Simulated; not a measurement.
# Ir4Sb8, PBE: a self-consistent calculation at fixed positions

Program: an electronic-structure code (development build), plane waves with its own PAW datasets. The cell is a known structure type with other elements put in, at an estimated volume. It was generated, and needn't be a real material.

## Input

Lengths are in Å, energies in eV and positions fractional. Keys for the starting density, mixing and convergence are left out.

```yaml
crystal:
  lattice:
    - [6.454182, 0.0, 0.0]
    - [0.0, 6.454182, 0.0]
    - [0.0, 0.0, 6.454182]
  atoms:
    - { symbol: Ir, position: [0.0, 0.0, 0.0] }
    - { symbol: Ir, position: [0.5, 0.0, 0.5] }
    - { symbol: Ir, position: [0.5, 0.5, 0.0] }
    - { symbol: Ir, position: [0.0, 0.5, 0.5] }
    - { symbol: Sb, position: [0.38, 0.38, 0.38] }
    - { symbol: Sb, position: [0.12, 0.62, 0.88] }
    - { symbol: Sb, position: [0.88, 0.12, 0.62] }
    - { symbol: Sb, position: [0.62, 0.88, 0.12] }
    - { symbol: Sb, position: [0.62, 0.62, 0.62] }
    - { symbol: Sb, position: [0.88, 0.38, 0.12] }
    - { symbol: Sb, position: [0.12, 0.88, 0.38] }
    - { symbol: Sb, position: [0.38, 0.12, 0.88] }
kpoints:
  mp_grid: { grid: [3, 3, 3], shift: [0.5, 0.5, 0.5] }
magnetization:
  spin_polarized: false
scf:
  occupations: { method: fermi_dirac }
  lower_state_search: "off"
hamiltonian:
  pseudopotentials: { kind: paw }
  xc: pbe
basis:
  ecutwfc: 420
```

## Result

- Free energy: -99619.2394 eV per cell, -8301.6033 eV per atom (its zero depends on the PAW datasets)
- Energy extrapolated to zero smearing: -99619.0549 eV per cell
- Valence electrons: 188
- k-points at the start of the run: 4
- Spin: not polarised

Electrons near each atom are the smooth valence density's integral over a sphere (radii in Å: Ir 1.40, Sb 1.40). The spheres may overlap, only waves up to 11 Å⁻¹ are summed, and the values aren't ionic charges.

| Atom | Electrons |
|---|---|
| Ir 1 | 16.10 |
| Ir 2 | 16.10 |
| Ir 3 | 16.10 |
| Ir 4 | 16.10 |
| Sb 5 | 13.23 |
| Sb 6 | 13.23 |
| Sb 7 | 13.23 |
| Sb 8 | 13.23 |
| Sb 9 | 13.23 |
| Sb 10 | 13.23 |
| Sb 11 | 13.23 |
| Sb 12 | 13.23 |

Long-wave Fourier components of the smooth valence density, as the integral over the cell of the density times exp(-iG·r), in electrons:

| h k l | d, Å | Re | Im |
|---|---|---|---|
| 1 1 1 | 3.726 | 15.6 | 0.00 |
| 1 1 -1 | 3.726 | 15.6 | 0.00 |
| 1 -1 1 | 3.726 | 15.6 | 0.00 |
| 1 -1 -1 | 3.726 | 15.6 | 0.00 |
| 0 0 2 | 3.227 | 47.6 | 0.00 |
| 0 2 0 | 3.227 | 47.6 | 0.00 |
| 2 0 0 | 3.227 | 47.6 | 0.00 |
| 0 2 1 | 2.886 | 46.8 | 0.00 |
| 0 2 -1 | 2.886 | -46.8 | 0.00 |
| 1 0 2 | 2.886 | 46.8 | 0.00 |
| 1 0 -2 | 2.886 | -46.8 | 0.00 |
| 2 1 0 | 2.886 | 46.8 | 0.00 |
| 2 -1 0 | 2.886 | -46.8 | 0.00 |
| 1 1 2 | 2.635 | -31.4 | 0.00 |

This state isn't known to be the ground state.
